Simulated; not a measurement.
# Te, r2SCAN: a self-consistent calculation at fixed positions

Program: an electronic-structure code (development build), plane waves with its own PAW datasets. The system is an isolated atom, molecule or cluster in a periodic box.

## Input

Lengths are in Å, energies in eV and positions fractional. Keys for the starting density, mixing and convergence are left out.

```yaml
crystal:
  lattice:
    - [11.470198, 0.0, 0.0]
    - [0.0, 9.531168, 0.0]
    - [0.0, 0.0, 10.633186]
  atoms:
    - { symbol: Te, position: [0.876021, 0.718758, 0.666178] }
kpoints:
  mp_grid: { grid: [1, 1, 1], shift: [0.0, 0.0, 0.0] }
magnetization:
  spin_polarized: false
scf:
  occupations: { method: fermi_dirac }
  lower_state_search: "off"
hamiltonian:
  pseudopotentials: { kind: paw }
  xc: r2scan
basis:
  ecutwfc: 500
```

## Result

- Free energy: -6991.7660 eV per cell, -6991.7660 eV per atom (its zero depends on the PAW datasets)
- Energy extrapolated to zero smearing: -6991.5751 eV per cell
- Valence electrons: 16
- k-points at the start of the run: 1
- Spin: not polarised

Electrons near each atom are the smooth valence density's integral over a sphere (radii in Å: Te 1.40). The spheres may overlap, only waves up to 11 Å⁻¹ are summed, and the values aren't ionic charges.

| Atom | Electrons |
|---|---|
| Te 1 | 13.81 |

Long-wave Fourier components of the smooth valence density, as its integral over the cell times exp(-iG·r), in electrons:

| h k l | d, Å | Re | Im |
|---|---|---|---|
| 1 0 0 | 11.470 | 10.9 | 10.7 |
| 0 0 1 | 10.633 | -7.62 | 13.1 |
| 0 1 0 | 9.531 | -2.92 | 14.7 |
| 1 0 1 | 7.798 | -14.0 | 3.80 |
| 1 0 -1 | 7.798 | 3.62 | -14.1 |
| 1 1 0 | 7.331 | -11.9 | 8.04 |
| 1 -1 0 | 7.331 | 7.88 | -12.0 |
| 0 1 1 | 7.097 | -10.7 | -9.42 |
| 0 1 -1 | 7.097 | 13.5 | -4.62 |
| 1 1 1 | 6.035 | -0.94 | -13.6 |
| 1 1 -1 | 6.035 | 12.3 | 5.92 |
| 1 -1 1 | 6.035 | 6.08 | 12.2 |
| 1 -1 -1 | 6.035 | -13.6 | -0.76 |
| 2 0 0 | 5.735 | 0.17 | 13.4 |

This state isn't known to be the ground state.
